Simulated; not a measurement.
# Zn13Co, PBE +U: a self-consistent calculation at fixed positions

Program: an electronic-structure code (development build), plane waves with its own PAW datasets. The cell is strained, with displaced atoms. It was generated, and needn't be a real material.

## Input

Lengths are in Å, energies in eV and positions fractional. Keys for the starting density, mixing and convergence are left out.

```yaml
crystal:
  lattice:
    - [3.635181, 3.775493, 3.939471]
    - [3.575531, -3.723959, 3.945575]
    - [2.966619, 0.0269, -3.965969]
  atoms:
    - { symbol: Zn, position: [0.365738, 0.786792, 0.330218] }
    - { symbol: Zn, position: [0.225404, 0.628125, 0.685233] }
    - { symbol: Zn, position: [0.63137, 0.225135, 0.678481] }
    - { symbol: Zn, position: [0.771091, 0.377558, 0.325924] }
    - { symbol: Co, position: [0.002681, 0.001506, 0.500208] }
    - { symbol: Zn, position: [0.338806, 0.006353, 0.805393] }
    - { symbol: Zn, position: [0.998331, 0.648642, 0.201702] }
    - { symbol: Zn, position: [0.636622, 0.00526, 0.202614] }
    - { symbol: Zn, position: [0.993941, 0.354191, 0.780257] }
    - { symbol: Zn, position: [0.21375, 0.214309, 0.355137] }
    - { symbol: Zn, position: [0.780048, 0.786085, 0.635806] }
    - { symbol: Zn, position: [0.620975, 0.603169, 0.938632] }
    - { symbol: Zn, position: [0.397313, 0.394278, 0.066079] }
    - { symbol: Zn, position: [0.991109, 0.004744, 0.991996] }
kpoints:
  mp_grid: { grid: [3, 3, 4], shift: [0.5, 0.5, 0.5] }
magnetization:
  spin_polarized: false
scf:
  occupations: { method: fermi_dirac }
  lower_state_search: "off"
hamiltonian:
  pseudopotentials: { kind: paw }
  xc: pbe
  hubbard:
    projectors: all-electron-ortho-atomic
    sites: [{ species: Co, l: d, u_eff: 2.65 }]
basis:
  ecutwfc: 420
```

## Result

- Free energy: -48272.2555 eV per cell, -3448.0183 eV per atom (its zero depends on the PAW datasets)
- Energy extrapolated to zero smearing: -48272.2200 eV per cell
- Valence electrons: 173
- k-points at the start of the run: 18
- Spin: not polarised

Electrons near each atom are the smooth valence density's integral over a sphere (radii in Å: Zn 1.40, Co 1.39). The spheres may overlap, only waves up to 11 Å⁻¹ are summed, and the values aren't ionic charges.

| Atom | Electrons |
|---|---|
| Zn 1 | 11.42 |
| Zn 2 | 11.37 |
| Zn 3 | 11.45 |
| Zn 4 | 11.43 |
| Co 5 | 17.10 |
| Zn 6 | 11.50 |
| Zn 7 | 11.45 |
| Zn 8 | 11.46 |
| Zn 9 | 11.53 |
| Zn 10 | 11.45 |
| Zn 11 | 11.42 |
| Zn 12 | 11.55 |
| Zn 13 | 11.55 |
| Zn 14 | 11.60 |

Eigenvalues of the Hubbard occupation matrices (for one spin):

- Co 5 3d: 0.82 0.83 0.85 0.86 0.86

Long-wave Fourier components of the smooth valence density, as its integral over the cell times exp(-iG·r), in electrons:

| h k l | d, Å | Re | Im |
|---|---|---|---|
| 1 0 0 | 6.136 | 11.9 | 0.82 |
| 0 1 0 | 6.068 | 11.7 | -1.17 |
| 1 1 0 | 5.248 | 11.5 | -1.84 |
| 0 0 1 | 4.865 | -5.67 | 0.57 |
| 0 1 -1 | 4.036 | -14.5 | 0.38 |
| 1 0 -1 | 4.010 | -14.5 | -1.66 |
| 1 1 -1 | 3.955 | -9.61 | -0.15 |
| 1 -1 0 | 3.749 | 7.26 | -2.98 |
| 1 0 1 | 3.641 | -14.9 | 2.38 |
| 0 1 1 | 3.594 | -13.3 | -0.41 |
| 1 1 1 | 3.276 | -3.21 | 3.28 |
| 2 1 0 | 3.185 | 2.32 | -1.74 |
| 1 2 0 | 3.156 | 1.59 | -1.68 |
| 2 0 0 | 3.068 | 2.57 | -0.76 |

This state isn't known to be the ground state.
